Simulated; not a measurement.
# Si2NiPr, PBE: a self-consistent calculation at fixed positions

Program: an electronic-structure code (development build), plane waves with its own PAW datasets. The cell is a crystal's, with a point defect. It was generated, and needn't be a real material.

## Input

Lengths are in Å, energies in eV and positions fractional. Keys for the starting density, mixing and convergence are left out.

```yaml
crystal:
  lattice:
    - [-0.024161, 3.962847, -0.089579]
    - [4.146248, -0.024161, 0.012884]
    - [2.045721, 2.075877, -4.848111]
  atoms:
    - { symbol: Si, position: [0.407432, 0.41843, 0.20716] }
    - { symbol: Si, position: [0.611757, 0.623189, 0.744735] }
    - { symbol: Ni, position: [0.729862, 0.289399, 0.472583] }
    - { symbol: Pr, position: [0.080435, 0.010707, 0.967503] }
kpoints:
  mp_grid: { grid: [5, 5, 4], shift: [0.0, 0.5, 0.0] }
magnetization:
  spin_polarized: false
scf:
  occupations: { method: fermi_dirac }
  lower_state_search: "off"
hamiltonian:
  pseudopotentials: { kind: paw }
  xc: pbe
basis:
  ecutwfc: 420
```

## Result

- Free energy: -14047.0056 eV per cell, -3511.7514 eV per atom (its zero depends on the PAW datasets)
- Energy extrapolated to zero smearing: -14046.8237 eV per cell
- Valence electrons: 39
- k-points at the start of the run: 51
- Spin: not polarised

Electrons near each atom are the smooth valence density's integral over a sphere (radii in Å: Si 1.40, Ni 1.38, Pr 1.40). The spheres may overlap, only waves up to 11 Å⁻¹ are summed, and the values aren't ionic charges.

| Atom | Electrons |
|---|---|
| Si 1 | 3.54 |
| Si 2 | 3.49 |
| Ni 3 | 17.78 |
| Pr 4 | 10.48 |

Long-wave Fourier components of the smooth valence density, as the integral over the cell of the density times exp(-iG·r), in electrons:

| h k l | d, Å | Re | Im |
|---|---|---|---|
| 0 0 1 | 4.806 | -6.33 | -0.82 |
| 0 1 0 | 3.815 | 0.77 | -14.6 |
| 0 1 1 | 3.799 | 5.93 | 15.9 |
| 1 0 1 | 3.720 | 8.89 | -16.6 |
| 1 0 0 | 3.605 | 1.50 | 11.3 |
| 1 -1 0 | 2.880 | -5.89 | -6.95 |
| 1 1 1 | 2.847 | -6.76 | -2.57 |
| 1 0 2 | 2.547 | -0.72 | 10.7 |
| 0 1 -1 | 2.542 | 9.58 | 10.0 |
| 0 1 2 | 2.528 | 5.75 | -10.7 |
| 1 -1 1 | 2.511 | 14.7 | 5.54 |
| 1 1 2 | 2.480 | 15.9 | 2.05 |
| 1 0 -1 | 2.438 | 2.77 | -14.6 |
| 1 -1 -1 | 2.432 | 15.1 | 0.14 |

This state isn't known to be the ground state. Spin polarisation was switched off, and a magnetic state may lie much lower.
